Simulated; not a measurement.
# Ru3Zr, PBEsol: a self-consistent calculation at fixed positions

Program: an electronic-structure code (development build), plane waves with its own PAW datasets. The cell is a known structure type with other elements put in, at an estimated volume. It was generated, and needn't be a real material.

## Input

Lengths are in Å, energies in eV and positions fractional. Keys for the starting density, mixing and convergence are left out.

```yaml
crystal:
  lattice:
    - [3.823035, 0.0, 0.0]
    - [0.0, 3.823035, 0.0]
    - [0.0, 0.0, 3.823035]
  atoms:
    - { symbol: Ru, position: [0.0, 0.5, 0.5] }
    - { symbol: Ru, position: [0.5, 0.0, 0.5] }
    - { symbol: Ru, position: [0.5, 0.5, 0.0] }
    - { symbol: Zr, position: [0.0, 0.0, 0.0] }
kpoints:
  mp_grid: { grid: [5, 5, 5], shift: [0.0, 0.0, 0.0] }
magnetization:
  spin_polarized: false
scf:
  occupations: { method: gaussian, width: 0.0596 }
  lower_state_search: "off"
hamiltonian:
  pseudopotentials: { kind: paw }
  xc: pbesol
basis:
  ecutwfc: 420
```

## Result

- Free energy: -21578.3746 eV per cell, -5394.5936 eV per atom (its zero depends on the PAW datasets)
- Energy extrapolated to zero smearing: -21578.3678 eV per cell
- Valence electrons: 60
- k-points at the start of the run: 10
- Spin: not polarised

Electrons near each atom are the smooth valence density's integral over a sphere (radii in Å: Ru 1.40, Zr 1.40). The spheres may overlap, only waves up to 11 Å⁻¹ are summed, and the values aren't ionic charges.

| Atom | Electrons |
|---|---|
| Ru 1 | 15.53 |
| Ru 2 | 15.53 |
| Ru 3 | 15.53 |
| Zr 4 | 10.68 |

Long-wave Fourier components of the smooth valence density, as its integral over the cell times exp(-iG·r), in electrons:

| h k l | d, Å | Re | Im |
|---|---|---|---|
| 0 0 1 | 3.823 | -3.97 | 0.00 |
| 0 1 0 | 3.823 | -3.97 | 0.00 |
| 1 0 0 | 3.823 | -3.97 | 0.00 |
| 0 1 1 | 2.703 | -3.48 | 0.00 |
| 0 1 -1 | 2.703 | -3.48 | 0.00 |
| 1 0 1 | 2.703 | -3.48 | 0.00 |
| 1 0 -1 | 2.703 | -3.48 | 0.00 |
| 1 1 0 | 2.703 | -3.48 | 0.00 |
| 1 -1 0 | 2.703 | -3.48 | 0.00 |
| 1 1 1 | 2.207 | 23.9 | 0.00 |
| 1 1 -1 | 2.207 | 23.9 | 0.00 |
| 1 -1 1 | 2.207 | 23.9 | 0.00 |
| 1 -1 -1 | 2.207 | 23.9 | 0.00 |
| 0 0 2 | 1.911 | 18.7 | 0.00 |

This state isn't known to be the ground state.
